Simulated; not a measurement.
# Tl4S4, a composed functional: a self-consistent calculation at fixed positions

Program: an electronic-structure code (development build), plane waves with its own PAW datasets. The cell is a known structure type with other elements put in, then strained and with its atoms displaced. It was generated, and needn't be a real material.

## Input

Lengths are in Å, energies in eV and positions fractional. Keys for the starting density, mixing and convergence are left out.

```yaml
crystal:
  lattice:
    - [-3.878506, 4.110049, 3.517258]
    - [3.807018, -3.981854, 3.288478]
    - [3.786892, 3.89024, -3.370383]
  atoms:
    - { symbol: Tl, position: [0.240511, 0.240133, 0.001635] }
    - { symbol: Tl, position: [0.755206, 0.752262, 0.990767] }
    - { symbol: Tl, position: [0.741127, 0.246387, 0.490696] }
    - { symbol: Tl, position: [0.252789, 0.743969, 0.493497] }
    - { symbol: S, position: [0.680684, 0.178119, 0.869922] }
    - { symbol: S, position: [0.189412, 0.321075, 0.505097] }
    - { symbol: S, position: [0.333173, 0.832288, 0.145351] }
    - { symbol: S, position: [0.809492, 0.674235, 0.500401] }
kpoints:
  mp_grid: { grid: [4, 4, 4], shift: [0.0, 0.0, 0.5] }
magnetization:
  spin_polarized: false
scf:
  occupations: { method: cold, width: 0.0361 }
  lower_state_search: "off"
hamiltonian:
  pseudopotentials: { kind: paw }
  xc:
    exchange: { pbe: { weight: 1.0, kappa: 0.78, mu: 0.2514 } }
    correlation: { pbe: { weight: 1.0, beta: 0.0889 } }
basis:
  ecutwfc: 420
```

## Result

- Free energy: -49552.4655 eV per cell, -6194.0582 eV per atom (its zero depends on the PAW datasets)
- Energy extrapolated to zero smearing: -49552.4655 eV per cell
- Valence electrons: 76
- k-points at the start of the run: 32
- Spin: not polarised

Electrons near each atom are the smooth valence density's integral over a sphere (radii in Å: Tl 1.40, S 1.32). The spheres may overlap, only waves up to 11 Å⁻¹ are summed, and the values aren't ionic charges.

| Atom | Electrons |
|---|---|
| Tl 1 | 11.16 |
| Tl 2 | 11.16 |
| Tl 3 | 11.28 |
| Tl 4 | 11.25 |
| S 5 | 5.17 |
| S 6 | 5.17 |
| S 7 | 5.24 |
| S 8 | 5.18 |

Long-wave Fourier components of the smooth valence density, as its integral over the cell times exp(-iG·r), in electrons:

| h k l | d, Å | Re | Im |
|---|---|---|---|
| 1 -1 0 | 5.569 | -3.03 | 0.05 |
| 0 0 1 | 5.443 | -3.22 | -0.65 |
| 1 0 0 | 5.277 | -0.66 | 0.22 |
| 1 0 -1 | 5.118 | 2.13 | -0.08 |
| 0 1 -1 | 5.089 | 2.34 | 0.06 |
| 0 1 0 | 5.014 | 0.79 | -0.20 |
| 1 -1 1 | 3.997 | 25.1 | 1.32 |
| 1 -1 -1 | 3.796 | 24.6 | -1.78 |
| 1 1 -1 | 3.401 | -18.1 | -0.16 |
| 2 -1 0 | 3.218 | 10.3 | -0.18 |
| 1 0 1 | 3.144 | -6.76 | 0.60 |
| 2 -1 -1 | 3.128 | -7.24 | -0.02 |
| 1 -2 1 | 3.107 | 7.53 | -0.31 |
| 0 1 -2 | 3.086 | -6.44 | -0.47 |

This state isn't known to be the ground state.
